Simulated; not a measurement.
# O6Cr2Ce2, PBE: a self-consistent calculation at fixed positions

Program: an electronic-structure code (development build), plane waves with its own PAW datasets. The cell is strained, with displaced atoms. It was generated, and needn't be a real material.

## Input

Lengths are in Å, energies in eV and positions fractional. Keys for the starting density, mixing and convergence are left out.

```yaml
crystal:
  lattice:
    - [8.02777, -0.174483, -0.044928]
    - [-0.087242, 3.929065, -0.068464]
    - [-0.022464, -0.068464, 4.055175]
  atoms:
    - { symbol: O, position: [0.231979, 0.504879, 0.996259] }
    - { symbol: O, position: [0.751845, 0.557871, 0.014931] }
    - { symbol: O, position: [0.996012, 0.499404, 0.519628] }
    - { symbol: O, position: [0.490432, 0.50529, 0.491544] }
    - { symbol: O, position: [0.239561, 0.005955, 0.518355] }
    - { symbol: O, position: [0.738811, 0.001028, 0.498984] }
    - { symbol: Cr, position: [0.250644, 0.517774, 0.503068] }
    - { symbol: Cr, position: [0.745836, 0.489559, 0.499247] }
    - { symbol: Ce, position: [0.009974, 0.976808, 0.97663] }
    - { symbol: Ce, position: [0.488314, 0.015059, 0.003398] }
kpoints:
  mp_grid: { grid: [3, 5, 5], shift: [0.5, 0.5, 0.5] }
magnetization:
  spin_polarized: false
scf:
  occupations: { method: fermi_dirac }
  lower_state_search: "off"
hamiltonian:
  pseudopotentials: { kind: paw }
  xc: pbe
basis:
  ecutwfc: 420
```

## Result

- Free energy: -23319.6572 eV per cell, -2331.9657 eV per atom (its zero depends on the PAW datasets)
- Energy extrapolated to zero smearing: -23319.2811 eV per cell
- Valence electrons: 88
- k-points at the start of the run: 38
- Spin: not polarised

Electrons near each atom are the smooth valence density's integral over a sphere (radii in Å: O 0.95, Cr 1.40, Ce 1.40). The spheres may overlap, only waves up to 11 Å⁻¹ are summed, and the values aren't ionic charges.

| Atom | Electrons |
|---|---|
| O 1 | 5.65 |
| O 2 | 5.62 |
| O 3 | 5.64 |
| O 4 | 5.65 |
| O 5 | 5.68 |
| O 6 | 5.65 |
| Cr 7 | 14.16 |
| Cr 8 | 13.98 |
| Ce 9 | 9.17 |
| Ce 10 | 9.16 |

Long-wave Fourier components of the smooth valence density, as its integral over the cell times exp(-iG·r), in electrons:

| h k l | d, Å | Re | Im |
|---|---|---|---|
| 1 0 0 | 8.021 | 0.34 | -1.55 |
| 0 0 1 | 4.053 | -18.6 | 1.59 |
| 2 0 0 | 4.011 | -18.6 | -1.91 |
| 0 1 0 | 3.925 | -18.3 | 2.76 |
| 1 0 -1 | 3.636 | -0.53 | -2.60 |
| 1 0 1 | 3.600 | 2.38 | 1.31 |
| 1 -1 0 | 3.588 | -0.48 | -1.66 |
| 1 1 0 | 3.465 | -0.31 | 0.90 |
| 0 1 -1 | 2.870 | 17.9 | 0.70 |
| 2 -1 0 | 2.869 | 17.3 | 0.99 |
| 2 0 -1 | 2.869 | 17.6 | -0.52 |
| 2 0 1 | 2.833 | 17.7 | 0.57 |
| 0 1 1 | 2.772 | 17.2 | 2.33 |
| 2 1 0 | 2.745 | 16.4 | -2.08 |

This state isn't known to be the ground state.
